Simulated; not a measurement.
# Ag6Se4Rb2, r2SCAN: a self-consistent calculation at fixed positions

Program: an electronic-structure code (development build), plane waves with its own PAW datasets. The cell is a crystal's, with a point defect. It was generated, and needn't be a real material.

## Input

Lengths are in Å, energies in eV and positions fractional. Keys for the starting density, mixing and convergence are left out.

```yaml
crystal:
  lattice:
    - [-0.000253, 4.539349, -0.025514]
    - [8.399551, -2.270153, 0.208504]
    - [3.430914, 0.04665, -7.943833]
  atoms:
    - { symbol: Ag, position: [0.048339, 0.121438, 0.589435] }
    - { symbol: Ag, position: [0.958516, 0.905322, 0.389384] }
    - { symbol: Se, position: [0.544287, 0.04971, 0.777205] }
    - { symbol: Se, position: [0.496279, 0.957503, 0.231757] }
    - { symbol: Se, position: [0.574825, 0.166492, 0.351118] }
    - { symbol: Ag, position: [0.38495, 0.81372, 0.650371] }
    - { symbol: Ag, position: [0.723123, 0.37774, 0.566199] }
    - { symbol: Ag, position: [0.349463, 0.615629, 0.434828] }
    - { symbol: Ag, position: [0.232522, 0.413295, 0.30484] }
    - { symbol: Se, position: [0.7653, 0.597285, 0.704391] }
    - { symbol: Rb, position: [0.141647, 0.262756, 0.966184] }
    - { symbol: Rb, position: [0.841435, 0.716257, 0.051723] }
kpoints:
  mp_grid: { grid: [4, 3, 3], shift: [0.5, 0.5, 0.0] }
magnetization:
  spin_polarized: false
scf:
  occupations: { method: gaussian, width: 0.1333 }
  lower_state_search: "off"
hamiltonian:
  pseudopotentials: { kind: paw }
  xc: r2scan
basis:
  ecutwfc: 500
```

## Result

- Free energy: -74094.9731 eV per cell, -6174.5811 eV per atom (its zero depends on the PAW datasets)
- Energy extrapolated to zero smearing: -74094.9731 eV per cell
- Valence electrons: 196
- k-points at the start of the run: 18
- Spin: not polarised

Electrons near each atom are the smooth valence density's integral over a sphere (radii in Å: Ag 1.40, Se 1.40, Rb 1.40). The spheres may overlap, only waves up to 11 Å⁻¹ are summed, and the values aren't ionic charges.

| Atom | Electrons |
|---|---|
| Ag 1 | 18.02 |
| Ag 2 | 18.05 |
| Se 3 | 15.07 |
| Se 4 | 15.15 |
| Se 5 | 15.03 |
| Ag 6 | 17.99 |
| Ag 7 | 18.05 |
| Ag 8 | 18.14 |
| Ag 9 | 18.15 |
| Se 10 | 14.99 |
| Rb 11 | 7.45 |
| Rb 12 | 7.46 |

Long-wave Fourier components of the smooth valence density, as its integral over the cell times exp(-iG·r), in electrons:

| h k l | d, Å | Re | Im |
|---|---|---|---|
| 0 0 1 | 8.021 | -71.7 | -2.66 |
| 0 1 0 | 7.788 | 14.9 | -0.88 |
| 0 1 1 | 7.067 | -1.65 | 1.06 |
| 0 1 -1 | 4.766 | 9.11 | 1.41 |
| 1 -1 0 | 4.363 | -11.2 | 9.11 |
| 1 0 0 | 4.353 | -21.1 | -0.76 |
| 0 1 2 | 4.278 | -10.2 | -2.86 |
| 0 2 1 | 4.171 | 16.4 | -10.5 |
| 1 0 1 | 4.026 | -18.6 | 3.91 |
| 0 0 2 | 4.011 | -16.4 | 2.06 |
| 1 -1 -1 | 3.994 | -16.9 | 2.56 |
| 0 2 0 | 3.894 | 13.8 | -2.39 |
| 1 -1 1 | 3.690 | 18.6 | -12.3 |
| 1 0 -1 | 3.652 | 21.9 | 2.25 |

This state isn't known to be the ground state.
